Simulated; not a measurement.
# CaPd2Bi2, PBE with spin-orbit coupling: a self-consistent calculation at fixed positions

Program: an electronic-structure code (development build), plane waves with its own PAW datasets. The cell is a known structure type with other elements put in, at an estimated volume. It was generated, and needn't be a real material.

## Input

Lengths are in Å, energies in eV and positions fractional. Keys for the starting density, mixing and convergence are left out.

```yaml
crystal:
  lattice:
    - [4.723977, 0.0, 0.0]
    - [-2.361989, 4.091087, 0.0]
    - [0.0, 0.0, 7.651811]
  atoms:
    - { symbol: Ca, position: [0.0, 0.0, 0.0] }
    - { symbol: Pd, position: [0.3333, 0.6667, 0.6301] }
    - { symbol: Pd, position: [0.6667, 0.3333, 0.3699] }
    - { symbol: Bi, position: [0.3333, 0.6667, 0.2413] }
    - { symbol: Bi, position: [0.6667, 0.3333, 0.7587] }
kpoints:
  mp_grid: { grid: [5, 5, 3], shift: [0.0, 0.0, 0.5] }
magnetization:
  noncollinear: true
  spin_orbit: true
scf:
  occupations: { method: gaussian, width: 0.1167 }
hamiltonian:
  pseudopotentials: { kind: paw_fr }
  xc: pbe
basis:
  ecutwfc: 420
```

## Result

- Free energy: -40644.6638 eV per cell, -8128.9328 eV per atom (its zero depends on the PAW datasets)
- Energy extrapolated to zero smearing: -40644.6548 eV per cell
- Valence electrons: 76
- k-points at the start of the run: 24
- Spin: spinor wavefunctions, with every site's spin moment under 0.01 μB

Electrons near each atom are the smooth valence density's integral over a sphere (radii in Å: Ca 1.40, Pd 1.40, Bi 1.40). The spheres may overlap, only waves up to 11 Å⁻¹ are summed, and the values aren't ionic charges.

| Atom | Electrons |
|---|---|
| Ca 1 | 8.37 |
| Pd 2 | 17.04 |
| Pd 3 | 17.04 |
| Bi 4 | 12.90 |
| Bi 5 | 12.90 |

Long-wave Fourier components of the smooth valence density, as its integral over the cell times exp(-iG·r), in electrons:

| h k l | d, Å | Re | Im |
|---|---|---|---|
| 0 0 1 | 7.652 | -12.7 | 0.00 |
| 0 1 0 | 4.091 | -17.5 | 0.00 |
| 1 0 0 | 4.091 | -17.5 | 0.00 |
| 1 -1 0 | 4.091 | -17.6 | 0.00 |
| 0 0 2 | 3.826 | -14.7 | 0.00 |
| 0 1 1 | 3.608 | 14.3 | 0.00 |
| 0 1 -1 | 3.608 | 15.2 | 0.00 |
| 1 0 1 | 3.608 | 15.2 | 0.00 |
| 1 0 -1 | 3.608 | 14.3 | 0.00 |
| 1 -1 1 | 3.608 | 14.3 | 0.00 |
| 1 -1 -1 | 3.608 | 15.2 | 0.00 |
| 0 1 2 | 2.794 | 33.6 | 0.00 |
| 0 1 -2 | 2.794 | -7.11 | 0.00 |
| 1 0 2 | 2.794 | -7.11 | 0.00 |

This state isn't known to be the ground state.
